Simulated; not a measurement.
# Pb2CoTeO6, r2SCAN: a self-consistent calculation at fixed positions

Program: an electronic-structure code (development build), plane waves with its own PAW datasets. The cell matches entry 2002812 of the Crystallography Open Database, at 0.990 times its volume per atom.

## Input

Lengths are in Å, energies in eV and positions fractional. Keys for the starting density, mixing and convergence are left out.

```yaml
crystal:
  lattice:
    - [-2.820843, 2.820843, 3.988076]
    - [2.820843, -2.820843, 3.988076]
    - [2.820843, 2.820843, -3.988076]
  atoms:
    - { symbol: Pb, position: [0.25, 0.75, 0.5] }
    - { symbol: Pb, position: [0.75, 0.25, 0.5] }
    - { symbol: Co, position: [0.0, 0.0, 0.0] }
    - { symbol: Te, position: [0.5, 0.5, 0.0] }
    - { symbol: O, position: [0.26145, 0.26145, 0.5229] }
    - { symbol: O, position: [0.26145, 0.73855, 0.0] }
    - { symbol: O, position: [0.73855, 0.73855, 0.4771] }
    - { symbol: O, position: [0.73855, 0.26145, 0.0] }
    - { symbol: O, position: [0.2596, 0.2596, 0.0] }
    - { symbol: O, position: [0.7404, 0.7404, 0.0] }
kpoints:
  mp_grid: { grid: [4, 4, 5], shift: [0.0, 0.0, 0.0] }
magnetization:
  spin_polarized: false
scf:
  occupations: { method: fermi_dirac }
  lower_state_search: "off"
hamiltonian:
  pseudopotentials: { kind: paw }
  xc: r2scan
basis:
  ecutwfc: 500
```

## Result

- Free energy: -39374.4146 eV per cell, -3937.4415 eV per atom (its zero depends on the PAW datasets)
- Energy extrapolated to zero smearing: -39374.3818 eV per cell
- Valence electrons: 97
- k-points at the start of the run: 27
- Spin: not polarised

Electrons near each atom are the smooth valence density's integral over a sphere (radii in Å: Pb 1.40, Co 1.39, Te 1.40, O 0.95). The spheres may overlap, only waves up to 11 Å⁻¹ are summed, and the values aren't ionic charges.

| Atom | Electrons |
|---|---|
| Pb 1 | 11.74 |
| Pb 2 | 11.74 |
| Co 3 | 16.54 |
| Te 4 | 15.46 |
| O 5 | 5.77 |
| O 6 | 5.77 |
| O 7 | 5.77 |
| O 8 | 5.77 |
| O 9 | 5.77 |
| O 10 | 5.77 |

Long-wave Fourier components of the smooth valence density, as its integral over the cell times exp(-iG·r), in electrons:

| h k l | d, Å | Re | Im |
|---|---|---|---|
| 0 1 0 | 4.606 | 0.37 | 0.00 |
| 0 1 -1 | 4.606 | 0.37 | 0.00 |
| 1 0 0 | 4.606 | 0.37 | 0.00 |
| 1 0 -1 | 4.606 | 0.37 | 0.00 |
| 1 -1 0 | 3.989 | 16.7 | 0.00 |
| 0 0 1 | 3.989 | 16.7 | 0.00 |
| 1 1 -1 | 3.988 | 16.7 | 0.00 |
| 1 -1 1 | 2.821 | 26.2 | 0.00 |
| 1 -1 -1 | 2.821 | 26.2 | 0.00 |
| 0 2 -1 | 2.820 | 26.1 | 0.00 |
| 1 1 0 | 2.820 | 26.1 | 0.00 |
| 1 1 -2 | 2.820 | 26.1 | 0.00 |
| 2 0 -1 | 2.820 | 26.1 | 0.00 |
| 1 -2 0 | 2.406 | 4.19 | 0.00 |

This state isn't known to be the ground state.
